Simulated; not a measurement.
# Cl2Zr2Br, r2SCAN50: a self-consistent calculation at fixed positions

Program: an electronic-structure code (development build), plane waves with its own PAW datasets. The cell is a crystal's, with a point defect. It was generated, and needn't be a real material.

## Input

Lengths are in Å, energies in eV and positions fractional. Keys for the starting density, mixing and convergence are left out.

```yaml
crystal:
  lattice:
    - [1.807266, 3.301462, 0.044416]
    - [-1.83626, 3.318202, -0.001206]
    - [0.128558, -2.141542, 10.14695]
  atoms:
    - { symbol: Cl, position: [0.372751, 0.36359, 0.115481] }
    - { symbol: Cl, position: [0.638632, 0.622249, 0.886672] }
    - { symbol: Zr, position: [0.138036, 0.132146, 0.383457] }
    - { symbol: Zr, position: [0.883875, 0.86915, 0.627118] }
    - { symbol: Br, position: [0.031466, 0.043909, 0.091329] }
kpoints:
  mp_grid: { grid: [4, 4, 1], shift: [0, 0, 0] }
magnetization:
  spin_polarized: false
scf:
  occupations: { method: fermi_dirac }
hamiltonian:
  pseudopotentials: { kind: paw }
  xc: r2scan50
basis:
  ecutwfc: 500
```

## Result

The hybrid ran on the mesh above. Its free energy and density were then corrected to a 6×6×2 mesh, by adding the change that an r2SCAN run showed between the two meshes.

- Free energy: -13339.1459 eV per cell, -2667.8292 eV per atom (its zero depends on the PAW datasets)
- Valence electrons: 45
- k-points at the start of the run: 10
- Spin: not polarised

Electrons near each atom are the smooth valence density's integral over a sphere (radii in Å: Cl 1.28, Zr 1.40, Br 1.40). The spheres may overlap, only waves up to 11 Å⁻¹ are summed, and the values aren't ionic charges.

| Atom | Electrons |
|---|---|
| Cl 1 | 6.70 |
| Cl 2 | 6.19 |
| Zr 3 | 9.59 |
| Zr 4 | 9.50 |
| Br 5 | 6.72 |

Long-wave Fourier components of the smooth valence density, as its integral over the cell times exp(-iG·r), in electrons:

| h k l | d, Å | Re | Im |
|---|---|---|---|
| 0 0 1 | 10.158 | -0.65 | -2.98 |
| 0 0 2 | 5.079 | 4.66 | -4.45 |
| 0 0 3 | 3.386 | 3.04 | -3.77 |
| 1 1 -1 | 3.286 | 6.87 | -0.19 |
| 1 1 0 | 3.243 | 1.36 | -1.60 |
| 0 1 0 | 3.181 | 6.03 | -1.06 |
| 1 0 0 | 3.171 | 6.45 | -0.94 |
| 0 1 -1 | 3.145 | 2.65 | 1.07 |
| 1 0 -1 | 3.095 | 2.36 | 1.30 |
| 1 1 -2 | 3.021 | -16.3 | 1.79 |
| 1 0 1 | 2.963 | -15.9 | -0.55 |
| 0 1 1 | 2.938 | -15.9 | -1.94 |
| 1 1 1 | 2.925 | -1.71 | -1.57 |
| 0 1 -2 | 2.854 | -1.83 | 1.73 |

This state isn't known to be the ground state.
